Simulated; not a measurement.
# O6RuBa2Ho, r2SCAN: a self-consistent calculation at fixed positions

Program: an electronic-structure code (development build), plane waves with its own PAW datasets. The cell is disordered. It was generated, and needn't be a real material.

## Input

Lengths are in Å, energies in eV and positions fractional. Keys for the starting density, mixing and convergence are left out.

```yaml
crystal:
  lattice:
    - [5.621939, 0.784565, 1.345297]
    - [0.444752, 4.923057, -0.446885]
    - [-0.925296, -0.615517, 5.720094]
  atoms:
    - { symbol: O, position: [0.496392, 0.511197, 0.540495] }
    - { symbol: O, position: [0.56997, 0.44696, 0.087433] }
    - { symbol: O, position: [0.907556, 0.739862, 0.130111] }
    - { symbol: O, position: [0.179316, 0.688073, 0.222484] }
    - { symbol: O, position: [0.669418, 0.734944, 0.642149] }
    - { symbol: O, position: [0.756596, 0.564648, 0.856702] }
    - { symbol: Ru, position: [0.783863, 0.110025, 0.813014] }
    - { symbol: Ba, position: [0.920356, 0.303282, 0.338823] }
    - { symbol: Ba, position: [0.247743, 0.317219, 0.822587] }
    - { symbol: Ho, position: [0.486125, 0.962302, 0.214903] }
kpoints:
  mp_grid: { grid: [3, 4, 3], shift: [0.0, 0.0, 0.0] }
magnetization:
  spin_polarized: false
scf:
  occupations: { method: fermi_dirac }
  lower_state_search: standard
hamiltonian:
  pseudopotentials: { kind: paw }
  xc: r2scan
basis:
  ecutwfc: 500
```

## Result

- Free energy: -32548.9523 eV per cell, -3254.8952 eV per atom (its zero depends on the PAW datasets)
- Energy extrapolated to zero smearing: -32548.7071 eV per cell
- Valence electrons: 93
- k-points at the start of the run: 19
- Spin: not polarised

Electrons near each atom are the smooth valence density's integral over a sphere (radii in Å: O 0.95, Ru 1.40, Ba 1.40, Ho 1.40). The spheres may overlap, only waves up to 11 Å⁻¹ are summed, and the values aren't ionic charges.

| Atom | Electrons |
|---|---|
| O 1 | 5.51 |
| O 2 | 5.59 |
| O 3 | 5.52 |
| O 4 | 5.51 |
| O 5 | 5.51 |
| O 6 | 5.49 |
| Ru 7 | 15.05 |
| Ba 8 | 7.47 |
| Ba 9 | 7.48 |
| Ho 10 | 18.86 |

Long-wave Fourier components of the smooth valence density, as its integral over the cell times exp(-iG·r), in electrons:

| h k l | d, Å | Re | Im |
|---|---|---|---|
| 1 0 0 | 5.686 | -14.8 | 18.9 |
| 0 0 1 | 5.669 | 12.7 | -7.04 |
| 0 1 0 | 4.740 | 3.47 | 0.51 |
| 1 0 1 | 4.243 | -13.0 | 12.2 |
| 0 1 -1 | 4.119 | -8.34 | 6.62 |
| 1 1 0 | 4.104 | -5.20 | -0.99 |
| 1 0 -1 | 3.819 | 15.0 | -3.96 |
| 1 1 -1 | 3.528 | 1.77 | -3.62 |
| 1 -1 0 | 3.306 | -6.94 | 6.39 |
| 0 1 1 | 3.292 | 15.6 | -7.99 |
| 1 -1 1 | 3.171 | -12.9 | 15.0 |
| 1 1 1 | 3.152 | -6.14 | 15.9 |
| 2 0 0 | 2.843 | 2.98 | 2.92 |
| 0 0 2 | 2.834 | -22.0 | -5.39 |

This state isn't known to be the ground state.
